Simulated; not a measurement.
# O4Na2Ni2, r2SCAN with spin-orbit coupling: a self-consistent calculation at fixed positions

Program: an electronic-structure code (development build), plane waves with its own PAW datasets. The cell is a known structure type with other elements put in, at an estimated volume. It was generated, and needn't be a real material.

## Input

Lengths are in Å, energies in eV and positions fractional. Keys for the starting density, mixing and convergence are left out.

```yaml
crystal:
  lattice:
    - [4.635954, 0.0, 0.0]
    - [0.0, 2.771853, 0.0]
    - [0.0, 0.0, 6.132677]
  atoms:
    - { symbol: O, position: [0.25, 0.75, 0.875] }
    - { symbol: O, position: [0.75, 0.25, 0.125] }
    - { symbol: Na, position: [0.25, 0.25, 0.125] }
    - { symbol: Na, position: [0.75, 0.75, 0.875] }
    - { symbol: Ni, position: [0.25, 0.25, 0.625], spin: 2, spin_axis: [0.0, 0.0, 1.0] }
    - { symbol: Ni, position: [0.75, 0.75, 0.375], spin: -2, spin_axis: [0.0, 0.0, 1.0] }
    - { symbol: O, position: [0.25, 0.75, 0.375] }
    - { symbol: O, position: [0.75, 0.25, 0.625] }
kpoints:
  mp_grid: { grid: [4, 6, 3], shift: [0.0, 0.0, 0.5] }
magnetization:
  noncollinear: true
  spin_orbit: true
scf:
  occupations: { method: fermi_dirac, width: 0.0829 }
hamiltonian:
  pseudopotentials: { kind: paw_fr }
  xc: r2scan
basis:
  ecutwfc: 500
```

## Result

- Free energy: -16936.4752 eV per cell, -2117.0594 eV per atom (its zero depends on the PAW datasets)
- Energy extrapolated to zero smearing: -16936.4616 eV per cell
- Valence electrons: 78
- k-points at the start of the run: 26
- Spin: spinor wavefunctions
- Total spin moment of the cell: about (0.0, 0.0, 0.0) μB

Electrons near each atom are the smooth valence density's integral over a sphere (radii in Å: O 0.95, Na 1.40, Ni 1.38). The spheres may overlap, only waves up to 11 Å⁻¹ are summed, and the values aren't ionic charges. The spin moments are the program's own, under a smooth weight round each atom that overlaps its neighbours', so an atom can show some of a neighbour's spin and they needn't add up to the total.

| Atom | Electrons | Spin moment (x, y, z), μB |
|---|---|---|
| O 1 | 5.62 | 0.00, 0.00, -0.12 |
| O 2 | 5.62 | 0.00, 0.00, 0.12 |
| Na 3 | 9.15 | 0.00, 0.00, -0.02 |
| Na 4 | 9.15 | 0.00, 0.00, 0.02 |
| Ni 5 | 17.45 | 0.00, 0.00, 1.09 |
| Ni 6 | 17.45 | 0.00, 0.00, -1.09 |
| O 7 | 5.63 | 0.00, 0.00, -0.17 |
| O 8 | 5.63 | 0.00, 0.00, 0.17 |

Long-wave Fourier components of the smooth valence density, as the integral over the cell of the density times exp(-iG·r), in electrons:

| h k l | d, Å | Re | Im |
|---|---|---|---|
| 0 0 1 | 6.133 | -11.7 | 0.00 |
| 1 0 1 | 3.698 | 10.4 | 0.00 |
| 1 0 -1 | 3.698 | -10.4 | 0.00 |
| 1 0 2 | 2.558 | -21.3 | 0.00 |
| 1 0 -2 | 2.558 | 21.3 | 0.00 |
| 0 1 1 | 2.526 | 8.51 | 0.00 |
| 0 1 -1 | 2.526 | -8.51 | 0.00 |
| 1 1 0 | 2.379 | -20.8 | 0.00 |
| 1 -1 0 | 2.379 | 20.8 | 0.00 |
| 2 0 0 | 2.318 | -49.3 | 0.00 |
| 1 1 1 | 2.218 | 7.89 | 0.00 |
| 1 1 -1 | 2.218 | 7.89 | 0.00 |
| 1 -1 1 | 2.218 | -7.89 | 0.00 |
| 1 -1 -1 | 2.218 | -7.89 | 0.00 |

This state isn't known to be the ground state.
